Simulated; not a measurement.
# La6Bi2O6, r2SCAN: a self-consistent calculation at fixed positions

Program: an electronic-structure code (development build), plane waves with its own PAW datasets. The cell is a known structure type with other elements put in, at an estimated volume. It was generated, and needn't be a real material.

## Input

Lengths are in Å, energies in eV and positions fractional. Keys for the starting density, mixing and convergence are left out.

```yaml
crystal:
  lattice:
    - [0.0, 4.140749, 0.0]
    - [6.988333, -2.070374, 0.0]
    - [-1.037931, 2.070374, -10.93652]
  atoms:
    - { symbol: La, position: [0.61891, 0.79292, 0.5551] }
    - { symbol: La, position: [0.38109, 0.20708, 0.4449] }
    - { symbol: La, position: [0.62741, 0.35633, 0.10151] }
    - { symbol: La, position: [0.37259, 0.64367, 0.89849] }
    - { symbol: La, position: [0.15413, 0.10214, 0.79388] }
    - { symbol: La, position: [0.84587, 0.89786, 0.20612] }
    - { symbol: Bi, position: [0.12196, 0.56169, 0.31777] }
    - { symbol: Bi, position: [0.87804, 0.43831, 0.68223] }
    - { symbol: O, position: [0.1891, 0.9672, 0.589] }
    - { symbol: O, position: [0.8109, 0.0328, 0.411] }
    - { symbol: O, position: [0.4367, 0.0751, 0.2017] }
    - { symbol: O, position: [0.5633, 0.9249, 0.7983] }
    - { symbol: O, position: [0.1614, 0.3105, 0.9877] }
    - { symbol: O, position: [0.8386, 0.6895, 0.0123] }
kpoints:
  mp_grid: { grid: [5, 3, 2], shift: [0.0, 0.0, 0.5] }
magnetization:
  spin_polarized: false
scf:
  occupations: { method: fermi_dirac }
  lower_state_search: "off"
hamiltonian:
  pseudopotentials: { kind: paw }
  xc: r2scan
basis:
  ecutwfc: 500
```

## Result

- Free energy: -65848.4102 eV per cell, -4703.4579 eV per atom (its zero depends on the PAW datasets)
- Energy extrapolated to zero smearing: -65848.4070 eV per cell
- Valence electrons: 132
- k-points at the start of the run: 15
- Spin: not polarised

Electrons near each atom are the smooth valence density's integral over a sphere (radii in Å: La 1.40, Bi 1.40, O 0.95). The spheres may overlap, only waves up to 11 Å⁻¹ are summed, and the values aren't ionic charges.

| Atom | Electrons |
|---|---|
| La 1 | 8.16 |
| La 2 | 8.16 |
| La 3 | 8.22 |
| La 4 | 8.22 |
| La 5 | 8.22 |
| La 6 | 8.22 |
| Bi 7 | 13.07 |
| Bi 8 | 13.07 |
| O 9 | 5.73 |
| O 10 | 5.73 |
| O 11 | 5.69 |
| O 12 | 5.69 |
| O 13 | 5.68 |
| O 14 | 5.68 |

Long-wave Fourier components of the smooth valence density, as its integral over the cell times exp(-iG·r), in electrons:

| h k l | d, Å | Re | Im |
|---|---|---|---|
| 0 0 1 | 10.937 | -3.86 | 0.00 |
| 0 1 0 | 6.957 | 0.50 | 0.00 |
| 0 1 -1 | 6.139 | -9.63 | 0.00 |
| 0 1 1 | 5.634 | -9.67 | 0.00 |
| 0 0 2 | 5.468 | -6.39 | 0.00 |
| 0 1 -2 | 4.511 | 0.93 | 0.00 |
| 0 1 2 | 4.114 | -5.38 | 0.00 |
| 1 0 0 | 3.924 | 4.60 | 0.00 |
| 1 -1 1 | 3.924 | 4.60 | 0.00 |
| 1 0 1 | 3.887 | -3.00 | 0.00 |
| 1 -1 0 | 3.887 | -3.00 | 0.00 |
| 0 0 3 | 3.646 | 4.53 | 0.00 |
| 1 0 -1 | 3.526 | -3.54 | 0.00 |
| 1 -1 2 | 3.526 | -3.54 | 0.00 |

This state isn't known to be the ground state.
